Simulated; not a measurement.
# S8Ba8Li, a composed functional: a self-consistent calculation at fixed positions

Program: an electronic-structure code (development build), plane waves with its own PAW datasets. The cell is a crystal's, with a point defect. It was generated, and needn't be a real material.

## Input

Lengths are in Å, energies in eV and positions fractional. Keys for the starting density, mixing and convergence are left out.

```yaml
crystal:
  lattice:
    - [-0.014951, 6.596348, 6.629789]
    - [9.966467, -0.017011, 3.309478]
    - [6.657341, 0.013307, -6.658047]
  atoms:
    - { symbol: S, position: [0.511792, 0.231829, 0.143157] }
    - { symbol: S, position: [0.013581, 0.246447, 0.110409] }
    - { symbol: S, position: [0.472419, 0.260391, 0.598413] }
    - { symbol: S, position: [0.480314, 0.768436, 0.352307] }
    - { symbol: S, position: [0.02364, 0.238105, 0.640714] }
    - { symbol: S, position: [0.989096, 0.744277, 0.367668] }
    - { symbol: S, position: [0.507287, 0.754003, 0.863459] }
    - { symbol: S, position: [0.981909, 0.758451, 0.838528] }
    - { symbol: Ba, position: [0.005642, 0.992624, 0.002982] }
    - { symbol: Ba, position: [0.471199, 0.027753, 0.974666] }
    - { symbol: Ba, position: [0.989568, 0.997024, 0.495095] }
    - { symbol: Ba, position: [0.991577, 0.505046, 0.242811] }
    - { symbol: Ba, position: [0.485185, 0.997178, 0.501853] }
    - { symbol: Ba, position: [0.482663, 0.499879, 0.244844] }
    - { symbol: Ba, position: [0.981036, 0.498127, 0.750256] }
    - { symbol: Ba, position: [0.52765, 0.481996, 0.764213] }
    - { symbol: Li, position: [0.760836, 0.363763, 0.209211] }
kpoints:
  mp_grid: { grid: [3, 3, 3], shift: [0.5, 0.5, 0.5] }
magnetization:
  spin_polarized: false
scf:
  occupations: { method: gaussian, width: 0.2208 }
  lower_state_search: "off"
hamiltonian:
  pseudopotentials: { kind: paw }
  xc: { exchange: pbe, correlation: lda }
basis:
  ecutwfc: 420
```

## Result

- Free energy: -55701.4353 eV per cell, -3276.5550 eV per atom (its zero depends on the PAW datasets)
- Energy extrapolated to zero smearing: -55701.3851 eV per cell
- Valence electrons: 131
- k-points at the start of the run: 14
- Spin: not polarised

Electrons near each atom are the smooth valence density's integral over a sphere (radii in Å: S 1.32, Ba 1.40, Li 1.40). The spheres may overlap, only waves up to 11 Å⁻¹ are summed, and the values aren't ionic charges.

| Atom | Electrons |
|---|---|
| S 1 | 5.31 |
| S 2 | 5.35 |
| S 3 | 5.33 |
| S 4 | 5.32 |
| S 5 | 5.34 |
| S 6 | 5.28 |
| S 7 | 5.31 |
| S 8 | 5.32 |
| Ba 9 | 7.34 |
| Ba 10 | 7.36 |
| Ba 11 | 7.37 |
| Ba 12 | 7.37 |
| Ba 13 | 7.36 |
| Ba 14 | 7.34 |
| Ba 15 | 7.35 |
| Ba 16 | 7.35 |
| Li 17 | 2.61 |

Long-wave Fourier components of the smooth valence density, as its integral over the cell times exp(-iG·r), in electrons:

| h k l | d, Å | Re | Im |
|---|---|---|---|
| 0 1 1 | 8.021 | -2.70 | 0.15 |
| 1 0 -1 | 8.010 | 0.13 | 0.36 |
| 0 1 0 | 7.674 | -0.10 | -3.33 |
| 1 1 0 | 7.638 | -1.01 | -2.79 |
| 1 0 0 | 6.615 | 0.43 | 1.27 |
| 0 0 1 | 6.104 | 0.90 | -1.59 |
| 1 -1 -1 | 6.088 | -1.15 | -4.41 |
| 1 1 -1 | 5.120 | 0.13 | 0.55 |
| 0 2 1 | 5.116 | 1.05 | -1.46 |
| 1 -1 -2 | 4.708 | 2.60 | 1.96 |
| 1 2 0 | 4.694 | -2.25 | 0.32 |
| 1 2 1 | 4.482 | -2.99 | 0.81 |
| 1 1 1 | 4.480 | 2.04 | -5.71 |
| 2 1 -1 | 4.476 | 0.36 | -1.55 |

This state isn't known to be the ground state.
